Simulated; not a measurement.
# NC2O2H5, r2SCAN: a self-consistent calculation at fixed positions

Program: an electronic-structure code (development build), plane waves with its own PAW datasets. The cell is strained, with displaced atoms. It was generated, and needn't be a real material.

## Input

Lengths are in Å, energies in eV and positions fractional. Keys for the starting density, mixing and convergence are left out.

```yaml
crystal:
  lattice:
    - [0.693491, 3.022131, 2.633812]
    - [2.200938, -3.184267, 2.664969]
    - [2.804327, 3.183423, -2.56671]
  atoms:
    - { symbol: "N", position: [0.448677, 0.022335, 0.939047] }
    - { symbol: C, position: [0.893232, 0.760447, 0.402747] }
    - { symbol: C, position: [0.622172, 0.72747, 0.704376] }
    - { symbol: O, position: [0.880714, 0.529151, 0.149799] }
    - { symbol: O, position: [0.064198, 0.013748, 0.495638] }
    - { symbol: H, position: [0.400906, 0.551227, 0.589551] }
    - { symbol: H, position: [0.768746, 0.611715, 0.771693] }
    - { symbol: H, position: [0.337492, 0.01141, 0.125574] }
    - { symbol: H, position: [0.268418, 0.110038, 0.833927] }
    - { symbol: H, position: [0.661498, 0.185066, 0.989421] }
kpoints:
  mp_grid: { grid: [5, 4, 4], shift: [0.5, 0.0, 0.5] }
magnetization:
  spin_polarized: false
scf:
  occupations: { method: cold, width: 0.0232 }
  lower_state_search: "off"
hamiltonian:
  pseudopotentials: { kind: paw }
  xc: r2scan
basis:
  ecutwfc: 500
```

## Result

- Free energy: -2104.2790 eV per cell, -210.4279 eV per atom (its zero depends on the PAW datasets)
- Energy extrapolated to zero smearing: -2104.2790 eV per cell
- Valence electrons: 30
- k-points at the start of the run: 40
- Spin: not polarised

Electrons near each atom are the smooth valence density's integral over a sphere (radii in Å: N 1.02, C 1.06, O 0.95, H 0.66). The spheres may overlap, only waves up to 11 Å⁻¹ are summed, and the values aren't ionic charges.

| Atom | Electrons |
|---|---|
| N 1 | 5.65 |
| C 2 | 5.41 |
| C 3 | 4.62 |
| O 4 | 6.01 |
| O 5 | 5.91 |
| H 6 | 0.73 |
| H 7 | 0.95 |
| H 8 | 1.09 |
| H 9 | 0.68 |
| H 10 | 0.79 |

Long-wave Fourier components of the smooth valence density, as its integral over the cell times exp(-iG·r), in electrons:

| h k l | d, Å | Re | Im |
|---|---|---|---|
| 0 0 1 | 4.265 | -0.55 | -0.19 |
| 0 1 0 | 4.156 | 3.92 | 5.23 |
| 0 1 -1 | 4.066 | -2.41 | -7.54 |
| 1 0 0 | 3.943 | 3.34 | 3.54 |
| 1 0 1 | 3.319 | -4.81 | -5.83 |
| 1 -1 1 | 3.102 | -15.9 | 0.42 |
| 1 1 0 | 2.955 | -5.86 | -5.99 |
| 1 -1 0 | 2.775 | 1.94 | -7.31 |
| 1 1 -1 | 2.620 | -8.83 | -1.55 |
| 1 0 -1 | 2.601 | -6.81 | 6.82 |
| 0 1 1 | 2.460 | -2.81 | 0.69 |
| 0 1 -2 | 2.404 | 6.48 | -8.21 |
| 0 2 -1 | 2.345 | 1.44 | 1.36 |
| 1 -1 2 | 2.307 | 1.03 | -0.71 |

This state isn't known to be the ground state.
